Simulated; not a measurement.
# Li2Ir4Si4, a composed functional: a self-consistent calculation at fixed positions

Program: an electronic-structure code (development build), plane waves with its own PAW datasets. The cell is a known structure type with other elements put in, at an estimated volume. It was generated, and needn't be a real material.

## Input

Lengths are in Å, energies in eV and positions fractional. Keys for the starting density, mixing and convergence are left out.

```yaml
crystal:
  lattice:
    - [3.871884, 0.0, 0.0]
    - [0.0, 3.871884, 0.0]
    - [0.0, 0.0, 9.29309]
  atoms:
    - { symbol: Li, position: [0.25, 0.25, 0.7474] }
    - { symbol: Li, position: [0.75, 0.75, 0.2526] }
    - { symbol: Ir, position: [0.25, 0.25, 0.3724] }
    - { symbol: Ir, position: [0.75, 0.75, 0.6276] }
    - { symbol: Si, position: [0.75, 0.25, 0.5] }
    - { symbol: Si, position: [0.25, 0.75, 0.5] }
    - { symbol: Si, position: [0.25, 0.25, 0.1328] }
    - { symbol: Si, position: [0.75, 0.75, 0.8672] }
    - { symbol: Ir, position: [0.75, 0.25, 0.0] }
    - { symbol: Ir, position: [0.25, 0.75, 0.0] }
kpoints:
  mp_grid: { grid: [3, 3, 1], shift: [0, 0, 0] }
magnetization:
  spin_polarized: false
scf:
  occupations: { method: fermi_dirac }
hamiltonian:
  pseudopotentials: { kind: paw }
  xc:
    exchange: pbe
    correlation: pbe
    exx: { coeff: 0.207, omega: 0.281 }
basis:
  ecutwfc: 420
```

## Result

The hybrid ran on the mesh above. Its free energy and density were then corrected to a 5×5×2 mesh, by adding the change that a PBE run showed between the two meshes.

- Free energy: -50706.5639 eV per cell, -5070.6564 eV per atom (its zero depends on the PAW datasets)
- Valence electrons: 90
- k-points at the start of the run: 3
- Spin: not polarised

Electrons near each atom are the smooth valence density's integral over a sphere (radii in Å: Li 1.40, Ir 1.40, Si 1.40). The spheres may overlap, only waves up to 11 Å⁻¹ are summed, and the values aren't ionic charges.

| Atom | Electrons |
|---|---|
| Li 1 | 2.75 |
| Li 2 | 2.75 |
| Ir 3 | 16.77 |
| Ir 4 | 16.77 |
| Si 5 | 4.51 |
| Si 6 | 4.51 |
| Si 7 | 4.69 |
| Si 8 | 4.69 |
| Ir 9 | 16.61 |
| Ir 10 | 16.61 |

Long-wave Fourier components of the smooth valence density, as its integral over the cell times exp(-iG·r), in electrons:

| h k l | d, Å | Re | Im |
|---|---|---|---|
| 0 0 1 | 9.293 | 7.41 | 0.00 |
| 0 0 2 | 4.646 | 25.7 | 0.00 |
| 0 1 1 | 3.574 | -15.0 | 0.00 |
| 0 1 -1 | 3.574 | 15.0 | 0.00 |
| 1 0 1 | 3.574 | -15.0 | 0.00 |
| 1 0 -1 | 3.574 | 15.0 | 0.00 |
| 0 0 3 | 3.098 | 31.7 | 0.00 |
| 0 1 2 | 2.974 | 17.6 | 0.00 |
| 0 1 -2 | 2.974 | -17.6 | 0.00 |
| 1 0 2 | 2.974 | 17.6 | 0.00 |
| 1 0 -2 | 2.974 | -17.6 | 0.00 |
| 1 1 0 | 2.738 | -3.52 | 0.00 |
| 1 -1 0 | 2.738 | 3.52 | 0.00 |
| 1 1 1 | 2.626 | 27.1 | 0.00 |

This state isn't known to be the ground state.
